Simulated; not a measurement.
# Cd2Cu2F8, r2SCAN: a self-consistent calculation at fixed positions

Program: an electronic-structure code (development build), plane waves with its own PAW datasets. The cell is strained, with displaced atoms. It was generated, and needn't be a real material.

## Input

Lengths are in Å, energies in eV and positions fractional. Keys for the starting density, mixing and convergence are left out.

```yaml
crystal:
  lattice:
    - [0.014399, 5.388633, -0.00327]
    - [5.405128, 0.014399, -0.00754]
    - [2.717066, 2.704683, -5.225159]
  atoms:
    - { symbol: Cd, position: [0.252622, 0.252146, 0.500983] }
    - { symbol: Cd, position: [0.747362, 0.750683, 0.498335] }
    - { symbol: Cu, position: [0.507166, 0.012275, 0.988219] }
    - { symbol: Cu, position: [0.99666, 0.494633, 0.002033] }
    - { symbol: F, position: [0.804822, 0.315499, 0.747837] }
    - { symbol: F, position: [0.308641, 0.443995, 0.751495] }
    - { symbol: F, position: [0.442282, 0.94692, 0.750571] }
    - { symbol: F, position: [0.941437, 0.814865, 0.75081] }
    - { symbol: F, position: [0.686243, 0.559207, 0.255738] }
    - { symbol: F, position: [0.194802, 0.691375, 0.246732] }
    - { symbol: F, position: [0.057886, 0.194333, 0.2566] }
    - { symbol: F, position: [0.556127, 0.05269, 0.258435] }
kpoints:
  mp_grid: { grid: [4, 4, 4], shift: [0.0, 0.5, 0.5] }
magnetization:
  spin_polarized: false
scf:
  occupations: { method: fermi_dirac }
  lower_state_search: "off"
hamiltonian:
  pseudopotentials: { kind: paw }
  xc: r2scan
basis:
  ecutwfc: 500
```

## Result

- Free energy: -36278.5308 eV per cell, -3023.2109 eV per atom (its zero depends on the PAW datasets)
- Energy extrapolated to zero smearing: -36278.4044 eV per cell
- Valence electrons: 134
- k-points at the start of the run: 32
- Spin: not polarised

Electrons near each atom are the smooth valence density's integral over a sphere (radii in Å: Cd 1.40, Cu 1.40, F 0.96). The spheres may overlap, only waves up to 11 Å⁻¹ are summed, and the values aren't ionic charges.

| Atom | Electrons |
|---|---|
| Cd 1 | 18.47 |
| Cd 2 | 18.47 |
| Cu 3 | 18.86 |
| Cu 4 | 18.80 |
| F 5 | 6.73 |
| F 6 | 6.73 |
| F 7 | 6.73 |
| F 8 | 6.72 |
| F 9 | 6.72 |
| F 10 | 6.71 |
| F 11 | 6.72 |
| F 12 | 6.72 |

Long-wave Fourier components of the smooth valence density, as its integral over the cell times exp(-iG·r), in electrons:

| h k l | d, Å | Re | Im |
|---|---|---|---|
| 0 0 1 | 5.220 | -0.90 | 0.96 |
| 0 1 1 | 4.805 | 0.50 | 0.15 |
| 0 1 0 | 4.794 | -0.20 | -1.72 |
| 1 0 1 | 4.791 | 0.71 | -0.65 |
| 1 0 0 | 4.786 | -1.03 | 0.98 |
| 1 1 1 | 3.826 | -9.07 | 0.50 |
| 1 -1 0 | 3.806 | -8.75 | 0.11 |
| 1 1 2 | 3.090 | -56.2 | -1.23 |
| 1 1 0 | 3.082 | -56.3 | 1.01 |
| 1 -1 -1 | 3.077 | -57.2 | 0.36 |
| 1 -1 1 | 3.074 | -55.5 | -1.42 |
| 0 1 2 | 2.930 | -0.07 | 1.22 |
| 1 0 2 | 2.925 | -0.77 | -1.85 |
| 0 1 -1 | 2.922 | -0.71 | -2.43 |

This state isn't known to be the ground state.
